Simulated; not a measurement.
# CoIS3Mo2, a composed functional: a self-consistent calculation at fixed positions

Program: an electronic-structure code (development build), plane waves with its own PAW datasets. The cell is a crystal's, with a point defect. It was generated, and needn't be a real material.

## Input

Lengths are in Å, energies in eV and positions fractional. Keys for the starting density, mixing and convergence are left out.

```yaml
crystal:
  lattice:
    - [-0.026216, 3.467489, 0.019609]
    - [3.874172, -1.732413, 5.778854]
    - [2.815929, -0.053695, -5.671799]
  atoms:
    - { symbol: Co, position: [0.017461, 0.986158, 0.015586] }
    - { symbol: I, position: [0.392041, 0.705809, 0.997057] }
    - { symbol: S, position: [0.634303, 0.285803, 0.01181] }
    - { symbol: S, position: [0.10177, 0.232642, 0.476852] }
    - { symbol: S, position: [0.861826, 0.787708, 0.53133] }
    - { symbol: Mo, position: [0.290939, 0.500199, 0.281494] }
    - { symbol: Mo, position: [0.74911, 0.501835, 0.703211] }
kpoints:
  mp_grid: { grid: [5, 3, 4], shift: [0.5, 0.0, 0.0] }
magnetization:
  spin_polarized: false
scf:
  occupations: { method: fermi_dirac }
  lower_state_search: "off"
hamiltonian:
  pseudopotentials: { kind: paw }
  xc: { exchange: r2scan, correlation: pbesol }
basis:
  ecutwfc: 500
```

## Result

- Free energy: -25347.6568 eV per cell, -3621.0938 eV per atom (its zero depends on the PAW datasets)
- Energy extrapolated to zero smearing: -25347.5588 eV per cell
- Valence electrons: 80
- k-points at the start of the run: 31
- Spin: not polarised

Electrons near each atom are the smooth valence density's integral over a sphere (radii in Å: Co 1.39, I 1.40, S 1.32, Mo 1.40). The spheres may overlap, only waves up to 11 Å⁻¹ are summed, and the values aren't ionic charges.

| Atom | Electrons |
|---|---|
| Co 1 | 16.40 |
| I 2 | 15.61 |
| S 3 | 5.52 |
| S 4 | 5.45 |
| S 5 | 5.38 |
| Mo 6 | 12.71 |
| Mo 7 | 12.98 |

Long-wave Fourier components of the smooth valence density, as its integral over the cell times exp(-iG·r), in electrons:

| h k l | d, Å | Re | Im |
|---|---|---|---|
| 0 1 0 | 6.032 | -11.5 | 10.6 |
| 0 1 -1 | 5.720 | 16.5 | 11.7 |
| 0 0 1 | 5.489 | 19.2 | -1.55 |
| 0 2 -1 | 3.473 | 2.07 | -1.34 |
| 1 -1 0 | 3.340 | 14.1 | 5.49 |
| 1 0 0 | 3.324 | 4.76 | -5.15 |
| 0 1 1 | 3.319 | 11.0 | 7.72 |
| 0 1 -2 | 3.162 | 22.9 | 9.58 |
| 1 0 -1 | 3.062 | 14.9 | -7.68 |
| 1 -1 1 | 3.018 | 17.1 | 1.94 |
| 0 2 0 | 3.016 | 12.1 | -1.59 |
| 0 2 -2 | 2.860 | -16.8 | 2.33 |
| 1 1 -1 | 2.749 | 10.7 | -0.51 |
| 0 0 2 | 2.745 | 15.2 | -3.70 |

This state isn't known to be the ground state.
